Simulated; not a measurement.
# Sc3Ag3Sn3, a composed functional: a self-consistent calculation at fixed positions

Program: an electronic-structure code (development build), plane waves with its own PAW datasets. The cell is strained, with displaced atoms. It was generated, and needn't be a real material.

## Input

Lengths are in Å, energies in eV and positions fractional. Keys for the starting density, mixing and convergence are left out.

```yaml
crystal:
  lattice:
    - [3.530536, 6.149905, -0.008552]
    - [-3.540448, 6.155627, 0.006909]
    - [-0.009473, -0.000581, 4.331119]
  atoms:
    - { symbol: Sc, position: [0.590642, 0.454225, 0.512875] }
    - { symbol: Sc, position: [0.420776, 0.994929, 0.472892] }
    - { symbol: Sc, position: [0.970924, 0.517642, 0.54697] }
    - { symbol: Ag, position: [0.250028, 0.730355, 0.003171] }
    - { symbol: Ag, position: [0.768625, 0.006036, 0.994267] }
    - { symbol: Ag, position: [0.010681, 0.217455, 0.047789] }
    - { symbol: Sn, position: [0.669954, 0.656313, 0.091759] }
    - { symbol: Sn, position: [0.319262, 0.342274, 0.95168] }
    - { symbol: Sn, position: [0.001184, 0.987308, 0.451566] }
kpoints:
  mp_grid: { grid: [2, 2, 3], shift: [0, 0, 0] }
magnetization:
  spin_polarized: false
scf:
  occupations: { method: fermi_dirac }
hamiltonian:
  pseudopotentials: { kind: paw }
  xc: { preset: r2scan0, exx: 0.218 }
basis:
  ecutwfc: 500
```

## Result

The hybrid ran on the mesh above. Its free energy and density were then corrected to a 3×3×4 mesh, by adding the change that an r2SCAN run showed between the two meshes.

- Free energy: -47347.6807 eV per cell, -5260.8534 eV per atom (its zero depends on the PAW datasets)
- Valence electrons: 132
- k-points at the start of the run: 8
- Spin: not polarised

Electrons near each atom are the smooth valence density's integral over a sphere (radii in Å: Sc 1.40, Ag 1.40, Sn 1.40). The spheres may overlap, only waves up to 11 Å⁻¹ are summed, and the values aren't ionic charges.

| Atom | Electrons |
|---|---|
| Sc 1 | 9.47 |
| Sc 2 | 9.35 |
| Sc 3 | 9.49 |
| Ag 4 | 18.29 |
| Ag 5 | 18.23 |
| Ag 6 | 18.39 |
| Sn 7 | 12.67 |
| Sn 8 | 12.51 |
| Sn 9 | 12.56 |

Long-wave Fourier components of the smooth valence density, as the integral over the cell of the density times exp(-iG·r), in electrons:

| h k l | d, Å | Re | Im |
|---|---|---|---|
| 1 1 0 | 6.153 | 13.6 | -5.49 |
| 0 1 0 | 6.135 | 8.23 | -0.85 |
| 1 0 0 | 6.127 | 13.3 | 0.55 |
| 0 0 1 | 4.331 | 30.9 | -8.47 |
| 1 2 0 | 3.551 | 8.02 | 21.0 |
| 2 1 0 | 3.546 | 9.29 | -12.7 |
| 0 1 1 | 3.544 | 6.53 | -5.95 |
| 1 0 -1 | 3.543 | -0.68 | -0.91 |
| 1 1 -1 | 3.542 | 18.4 | 11.5 |
| 1 1 1 | 3.541 | -4.85 | 5.21 |
| 1 -1 0 | 3.535 | 10.4 | 18.5 |
| 0 1 -1 | 3.532 | 0.49 | 5.26 |
| 1 0 1 | 3.530 | 8.69 | -6.82 |
| 2 2 0 | 3.076 | 2.20 | 7.21 |

This state isn't known to be the ground state.
